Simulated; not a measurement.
# SmCl2, r2SCAN: a self-consistent calculation at fixed positions

Program: an electronic-structure code (development build), plane waves with its own PAW datasets. The cell is a known structure type with other elements put in, at an estimated volume. It was generated, and needn't be a real material.

## Input

Lengths are in Å, energies in eV and positions fractional. Keys for the starting density, mixing and convergence are left out.

```yaml
crystal:
  lattice:
    - [0.0, 3.50196191, 3.50196191]
    - [3.50196191, 0.0, 3.50196191]
    - [3.50196191, 3.50196191, 0.0]
  atoms:
    - { symbol: Sm, position: [0.0, 0.0, 0.0], spin: 5.0 }
    - { symbol: Cl, position: [0.25, 0.25, 0.25] }
    - { symbol: Cl, position: [0.75, 0.75, 0.75] }
kpoints:
  mp_grid: { grid: [5, 5, 5], shift: [0.0, 0.0, 0.0] }
magnetization:
  spin_polarized: true
scf:
  occupations: { method: fermi_dirac, width: 0.0811 }
hamiltonian:
  pseudopotentials: { kind: paw }
  xc: r2scan
basis:
  ecutwfc: 500
```

## Result

- Free energy: -10433.4402 eV per cell, -3477.8134 eV per atom (its zero depends on the PAW datasets)
- Energy extrapolated to zero smearing: -10433.4381 eV per cell
- Valence electrons: 30
- k-points at the start of the run: 10
- Spin: collinear
- Total spin moment of the cell: about 6.0 μB

Electrons near each atom are the smooth valence density's integral over a sphere (radii in Å: Sm 1.40, Cl 1.28). The spheres may overlap, only waves up to 11 Å⁻¹ are summed, and the values aren't ionic charges. The spin moments are the program's own, from other spheres that don't overlap.

| Atom | Electrons | Spin moment, μB |
|---|---|---|
| Sm 1 | 13.72 | 5.89 |
| Cl 2 | 6.27 | -0.02 |
| Cl 3 | 6.27 | -0.02 |

Long-wave Fourier components of the smooth valence density, as the integral over the cell of the density times exp(-iG·r), in electrons:

| h k l | d, Å | Re | Im |
|---|---|---|---|
| 0 0 1 | 4.044 | 11.0 | 0.00 |
| 0 1 0 | 4.044 | 11.0 | 0.00 |
| 1 0 0 | 4.044 | 11.0 | 0.00 |
| 1 1 1 | 4.044 | 11.0 | 0.00 |
| 0 1 1 | 3.502 | 1.45 | 0.00 |
| 1 0 1 | 3.502 | 1.45 | 0.00 |
| 1 1 0 | 3.502 | 1.45 | 0.00 |
| 0 1 -1 | 2.476 | 12.3 | 0.00 |
| 1 0 -1 | 2.476 | 12.3 | 0.00 |
| 1 1 2 | 2.476 | 12.3 | 0.00 |
| 1 2 1 | 2.476 | 12.3 | 0.00 |
| 1 -1 0 | 2.476 | 12.3 | 0.00 |
| 2 1 1 | 2.476 | 12.3 | 0.00 |
| 0 1 2 | 2.112 | 5.82 | 0.00 |

This state isn't known to be the ground state. An open f shell has many self-consistent states, and a run often ends in a higher one.
